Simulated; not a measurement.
# La4P2Zn10, r2SCAN: a self-consistent calculation at fixed positions

Program: an electronic-structure code (development build), plane waves with its own PAW datasets. The cell is a known structure type with other elements put in, at an estimated volume, with no exact symmetry. It was generated, and needn't be a real material.

## Input

Lengths are in Å, energies in eV and positions fractional. Keys for the starting density, mixing and convergence are left out.

```yaml
crystal:
  lattice:
    - [4.294214, -0.04131915, -0.0036618]
    - [2.22347357, -7.97368178, -0.01897359]
    - [0.00737456, -0.01867677, -8.78366757]
  atoms:
    - { symbol: La, position: [0.812071, 0.399597, 0.745576] }
    - { symbol: La, position: [0.199803, 0.626927, 0.256081] }
    - { symbol: La, position: [0.05095, 0.006191, 0.012268] }
    - { symbol: La, position: [0.957802, 0.000349, 0.485314] }
    - { symbol: P, position: [0.483564, 0.117023, 0.783046] }
    - { symbol: P, position: [0.535237, 0.847953, 0.230213] }
    - { symbol: Zn, position: [0.180878, 0.61783, 0.908532] }
    - { symbol: Zn, position: [0.74914, 0.399877, 0.354951] }
    - { symbol: Zn, position: [0.900701, 0.382672, 0.102405] }
    - { symbol: Zn, position: [0.176188, 0.655538, 0.587417] }
    - { symbol: Zn, position: [0.284624, 0.329554, 0.949867] }
    - { symbol: Zn, position: [0.662997, 0.69348, 0.472228] }
    - { symbol: Zn, position: [0.614376, 0.702485, 0.00127] }
    - { symbol: Zn, position: [0.348236, 0.314663, 0.536844] }
    - { symbol: Zn, position: [0.632652, 0.787699, 0.717057] }
    - { symbol: Zn, position: [0.372958, 0.203884, 0.21311] }
kpoints:
  mp_grid: { grid: [4, 3, 2], shift: [0.0, 0.5, 0.5] }
magnetization:
  spin_polarized: false
scf:
  occupations: { method: fermi_dirac }
  lower_state_search: "off"
hamiltonian:
  pseudopotentials: { kind: paw }
  xc: r2scan
basis:
  ecutwfc: 500
```

## Result

- Free energy: -59838.9904 eV per cell, -3739.9369 eV per atom (its zero depends on the PAW datasets)
- Energy extrapolated to zero smearing: -59838.8839 eV per cell
- Valence electrons: 174
- k-points at the start of the run: 12
- Spin: not polarised

Electrons near each atom are the smooth valence density's integral over a sphere (radii in Å: La 1.40, P 1.39, Zn 1.40). The spheres may overlap, only waves up to 11 Å⁻¹ are summed, and the values aren't ionic charges.

| Atom | Electrons |
|---|---|
| La 1 | 8.39 |
| La 2 | 8.47 |
| La 3 | 8.26 |
| La 4 | 8.19 |
| P 5 | 4.59 |
| P 6 | 4.77 |
| Zn 7 | 11.60 |
| Zn 8 | 11.50 |
| Zn 9 | 11.86 |
| Zn 10 | 11.61 |
| Zn 11 | 12.07 |
| Zn 12 | 11.82 |
| Zn 13 | 11.70 |
| Zn 14 | 11.35 |
| Zn 15 | 11.41 |
| Zn 16 | 11.33 |

Long-wave Fourier components of the smooth valence density, as its integral over the cell times exp(-iG·r), in electrons:

| h k l | d, Å | Re | Im |
|---|---|---|---|
| 0 0 1 | 8.784 | 3.06 | -1.24 |
| 0 1 0 | 7.952 | -33.3 | 5.44 |
| 0 1 1 | 5.907 | -16.2 | -7.41 |
| 0 1 -1 | 5.883 | 13.6 | -7.65 |
| 0 0 2 | 4.392 | 21.2 | -2.63 |
| 1 1 0 | 4.165 | -16.8 | -2.93 |
| 1 0 0 | 4.125 | -7.06 | -4.86 |
| 0 2 0 | 3.976 | -30.1 | 1.80 |
| 0 1 2 | 3.851 | -7.47 | 0.93 |
| 0 1 -2 | 3.837 | -5.45 | 13.0 |
| 1 1 1 | 3.768 | -18.1 | -10.7 |
| 1 1 -1 | 3.760 | 2.50 | -3.06 |
| 1 0 1 | 3.735 | 8.73 | -11.9 |
| 1 0 -1 | 3.733 | 2.74 | -8.99 |

This state isn't known to be the ground state.
